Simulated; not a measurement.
# F6PdCs, r2SCAN: a self-consistent calculation at fixed positions

Program: an electronic-structure code (development build), plane waves with its own PAW datasets. The cell is a known structure type with other elements put in, then strained and with its atoms displaced. It was generated, and needn't be a real material.

## Input

Lengths are in Å, energies in eV and positions fractional. Keys for the starting density, mixing and convergence are left out.

```yaml
crystal:
  lattice:
    - [3.942989, 2.36729, 2.688095]
    - [-3.883999, 2.237763, 2.71095]
    - [-0.082679, -4.576475, 2.675655]
  atoms:
    - { symbol: F, position: [0.179343, 0.923434, 0.274996] }
    - { symbol: F, position: [0.297722, 0.191947, 0.935372] }
    - { symbol: F, position: [0.921472, 0.271232, 0.194805] }
    - { symbol: F, position: [0.807485, 0.087238, 0.70608] }
    - { symbol: F, position: [0.71401, 0.813604, 0.05864] }
    - { symbol: F, position: [0.093118, 0.712597, 0.790952] }
    - { symbol: Pd, position: [0.991938, 0.009962, 0.996866] }
    - { symbol: Cs, position: [0.516547, 0.490694, 0.504501] }
kpoints:
  mp_grid: { grid: [4, 4, 4], shift: [0.0, 0.5, 0.5] }
magnetization:
  spin_polarized: false
scf:
  occupations: { method: fermi_dirac }
  lower_state_search: "off"
hamiltonian:
  pseudopotentials: { kind: paw }
  xc: r2scan
basis:
  ecutwfc: 500
```

## Result

- Free energy: -17526.5961 eV per cell, -2190.8245 eV per atom (its zero depends on the PAW datasets)
- Energy extrapolated to zero smearing: -17526.4719 eV per cell
- Valence electrons: 69
- k-points at the start of the run: 32
- Spin: not polarised

Electrons near each atom are the smooth valence density's integral over a sphere (radii in Å: F 0.96, Pd 1.40, Cs 1.40). The spheres may overlap, only waves up to 11 Å⁻¹ are summed, and the values aren't ionic charges.

| Atom | Electrons |
|---|---|
| F 1 | 6.75 |
| F 2 | 6.68 |
| F 3 | 6.77 |
| F 4 | 6.73 |
| F 5 | 6.73 |
| F 6 | 6.65 |
| Pd 7 | 19.05 |
| Cs 8 | 6.68 |

Long-wave Fourier components of the smooth valence density, as its integral over the cell times exp(-iG·r), in electrons:

| h k l | d, Å | Re | Im |
|---|---|---|---|
| 1 0 0 | 5.240 | 21.8 | 1.14 |
| 0 0 1 | 5.217 | 22.0 | 0.76 |
| 0 1 0 | 5.181 | 22.6 | -1.82 |
| 1 0 -1 | 4.013 | 17.7 | 0.48 |
| 1 -1 0 | 3.912 | 17.9 | 1.20 |
| 0 1 -1 | 3.900 | 20.2 | 0.13 |
| 1 1 0 | 3.492 | 18.0 | 0.44 |
| 0 1 1 | 3.487 | 16.3 | -1.42 |
| 1 0 1 | 3.446 | 14.8 | -0.82 |
| 1 -1 -1 | 3.174 | 15.0 | 2.96 |
| 1 1 -1 | 3.171 | 13.4 | -0.20 |
| 1 -1 1 | 3.087 | 14.2 | 0.39 |
| 1 1 1 | 2.692 | -16.9 | -0.36 |
| 2 0 0 | 2.620 | 1.19 | 0.21 |

This state isn't known to be the ground state.
